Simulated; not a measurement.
# Mg2, PBE: a self-consistent calculation at fixed positions

Program: an electronic-structure code (development build), plane waves with its own PAW datasets. The system is an isolated atom, molecule or cluster in a periodic box.

## Input

Lengths are in Å, energies in eV and positions fractional. Keys for the starting density, mixing and convergence are left out.

```yaml
crystal:
  lattice:
    - [7.025565, 0.0, 0.0]
    - [0.0, 9.053671, 0.0]
    - [0.0, 0.0, 10.850791]
  atoms:
    - { symbol: Mg, position: [0.732937, 0.350897, 0.708091] }
    - { symbol: Mg, position: [0.817216, 0.139817, 0.916557] }
kpoints:
  mp_grid: { grid: [1, 1, 1], shift: [0.0, 0.0, 0.0] }
magnetization:
  spin_polarized: false
scf:
  occupations: { method: fermi_dirac }
  lower_state_search: "off"
hamiltonian:
  pseudopotentials: { kind: paw }
  xc: pbe
basis:
  ecutwfc: 420
```

## Result

- Free energy: -3844.7328 eV per cell, -1922.3664 eV per atom (its zero depends on the PAW datasets)
- Energy extrapolated to zero smearing: -3844.7326 eV per cell
- Valence electrons: 20
- k-points at the start of the run: 1
- Spin: not polarised

Electrons near each atom are the smooth valence density's integral over a sphere (radii in Å: Mg 1.40). The spheres may overlap, only waves up to 11 Å⁻¹ are summed, and the values aren't ionic charges.

| Atom | Electrons |
|---|---|
| Mg 1 | 8.74 |
| Mg 2 | 8.74 |

Long-wave Fourier components of the smooth valence density, as its integral over the cell times exp(-iG·r), in electrons:

| h k l | d, Å | Re | Im |
|---|---|---|---|
| 0 0 1 | 10.851 | 5.78 | 14.0 |
| 0 1 0 | 9.054 | 0.43 | -14.8 |
| 1 0 0 | 7.026 | 2.75 | 17.3 |
| 0 1 1 | 6.952 | 17.1 | -6.47 |
| 0 1 -1 | 6.952 | -4.06 | -1.82 |
| 1 0 1 | 5.897 | -9.08 | 5.55 |
| 1 0 -1 | 5.897 | 15.8 | 3.78 |
| 1 1 0 | 5.550 | 15.9 | -2.05 |
| 1 -1 0 | 5.550 | -10.2 | 1.93 |
| 0 0 2 | 5.425 | -3.12 | 3.11 |
| 1 1 1 | 4.941 | 8.14 | 14.2 |
| 1 1 -1 | 4.941 | 2.17 | -8.05 |
| 1 -1 1 | 4.941 | 0.11 | 0.17 |
| 1 -1 -1 | 4.941 | -3.32 | 16.0 |

This state isn't known to be the ground state.
